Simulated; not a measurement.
# H2KRh2, PBE: a self-consistent calculation at fixed positions

Program: an electronic-structure code (development build), plane waves with its own PAW datasets. The cell is a known structure type with other elements put in, at an estimated volume. It was generated, and needn't be a real material.

## Input

Lengths are in Å, energies in eV and positions fractional. Keys for the starting density, mixing and convergence are left out.

```yaml
crystal:
  lattice:
    - [2.177718, 3.771916, 0.0]
    - [-2.177718, 3.771916, 0.0]
    - [0.0, 0.0, 4.711769]
  atoms:
    - { symbol: H, position: [0.3333, 0.3334, 0.1232] }
    - { symbol: H, position: [0.6667, 0.6666, 0.8768] }
    - { symbol: K, position: [0.0, 0.0, 0.0] }
    - { symbol: Rh, position: [0.3333, 0.3334, 0.468] }
    - { symbol: Rh, position: [0.6667, 0.6666, 0.532] }
kpoints:
  mp_grid: { grid: [5, 5, 4], shift: [0.0, 0.0, 0.0] }
magnetization:
  spin_polarized: false
scf:
  occupations: { method: fermi_dirac }
  lower_state_search: "off"
hamiltonian:
  pseudopotentials: { kind: paw }
  xc: pbe
basis:
  ecutwfc: 420
```

## Result

- Free energy: -14373.7097 eV per cell, -2874.7419 eV per atom (its zero depends on the PAW datasets)
- Energy extrapolated to zero smearing: -14373.6332 eV per cell
- Valence electrons: 45
- k-points at the start of the run: 33
- Spin: not polarised

Electrons near each atom are the smooth valence density's integral over a sphere (radii in Å: H 0.66, K 1.40, Rh 1.40). The spheres may overlap, only waves up to 11 Å⁻¹ are summed, and the values aren't ionic charges.

| Atom | Electrons |
|---|---|
| H 1 | 0.67 |
| H 2 | 0.67 |
| K 3 | 7.92 |
| Rh 4 | 16.28 |
| Rh 5 | 16.28 |

Long-wave Fourier components of the smooth valence density, as its integral over the cell times exp(-iG·r), in electrons:

| h k l | d, Å | Re | Im |
|---|---|---|---|
| 0 0 1 | 4.712 | -19.3 | 0.00 |
| 0 1 0 | 3.772 | -7.22 | 0.00 |
| 1 0 0 | 3.772 | -7.21 | 0.00 |
| 1 1 0 | 3.772 | -7.21 | 0.00 |
| 0 1 1 | 2.945 | 10.2 | 0.00 |
| 0 1 -1 | 2.945 | 19.4 | 0.00 |
| 1 0 1 | 2.945 | 10.2 | 0.00 |
| 1 0 -1 | 2.945 | 19.4 | 0.00 |
| 1 1 1 | 2.945 | 19.4 | 0.00 |
| 1 1 -1 | 2.945 | 10.2 | 0.00 |
| 0 0 2 | 2.356 | 19.2 | 0.00 |
| 1 2 0 | 2.178 | 19.4 | 0.00 |
| 1 -1 0 | 2.178 | 19.4 | 0.00 |
| 2 1 0 | 2.178 | 19.4 | 0.00 |

This state isn't known to be the ground state.
